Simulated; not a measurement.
# B2Ru3Y, PBE: a self-consistent calculation at fixed positions

Program: an electronic-structure code (development build), plane waves with its own PAW datasets. The cell is a known structure type with other elements put in, then strained and with its atoms displaced. It was generated, and needn't be a real material.

## Input

Lengths are in Å, energies in eV and positions fractional. Keys for the starting density, mixing and convergence are left out.

```yaml
crystal:
  lattice:
    - [2.580688, 4.568542, -0.025073]
    - [-2.544624, 4.54772, 0.076673]
    - [-0.061298, 0.017948, 2.961859]
  atoms:
    - { symbol: B, position: [0.32087, 0.339156, 0.970594] }
    - { symbol: B, position: [0.69812, 0.623513, 0.977769] }
    - { symbol: Ru, position: [0.51983, 0.493537, 0.480982] }
    - { symbol: Ru, position: [0.504819, 0.989457, 0.503183] }
    - { symbol: Ru, position: [0.986946, 0.512864, 0.462497] }
    - { symbol: "Y", position: [0.998547, 0.004651, 0.974427] }
kpoints:
  mp_grid: { grid: [4, 4, 6], shift: [0.5, 0.5, 0.5] }
magnetization:
  spin_polarized: false
scf:
  occupations: { method: fermi_dirac }
  lower_state_search: "off"
hamiltonian:
  pseudopotentials: { kind: paw }
  xc: pbe
basis:
  ecutwfc: 420
```

## Result

- Free energy: -21797.4165 eV per cell, -3632.9027 eV per atom (its zero depends on the PAW datasets)
- Energy extrapolated to zero smearing: -21797.3514 eV per cell
- Valence electrons: 65
- k-points at the start of the run: 48
- Spin: not polarised

Electrons near each atom are the smooth valence density's integral over a sphere (radii in Å: B 1.15, Ru 1.40, Y 1.40). The spheres may overlap, only waves up to 11 Å⁻¹ are summed, and the values aren't ionic charges.

| Atom | Electrons |
|---|---|
| B 1 | 3.38 |
| B 2 | 3.83 |
| Ru 3 | 15.98 |
| Ru 4 | 15.85 |
| Ru 5 | 16.18 |
| Y 6 | 9.23 |

Long-wave Fourier components of the smooth valence density, as the integral over the cell of the density times exp(-iG·r), in electrons:

| h k l | d, Å | Re | Im |
|---|---|---|---|
| 1 1 0 | 4.558 | -7.12 | -1.84 |
| 1 0 0 | 4.481 | -6.53 | 3.18 |
| 0 1 0 | 4.449 | -7.60 | 0.80 |
| 0 0 1 | 2.960 | -20.4 | -1.88 |
| 2 1 0 | 2.623 | -1.73 | 1.04 |
| 1 2 0 | 2.604 | -1.98 | -0.95 |
| 1 -1 0 | 2.561 | -2.05 | -2.12 |
| 0 1 1 | 2.513 | 10.8 | 2.38 |
| 1 0 -1 | 2.504 | 11.2 | -1.21 |
| 1 1 1 | 2.496 | 10.8 | 2.06 |
| 1 1 -1 | 2.469 | 10.9 | -0.45 |
| 1 0 1 | 2.437 | 11.4 | -2.25 |
| 0 1 -1 | 2.419 | 9.93 | -4.34 |
| 2 2 0 | 2.279 | 23.7 | -0.89 |

This state isn't known to be the ground state.
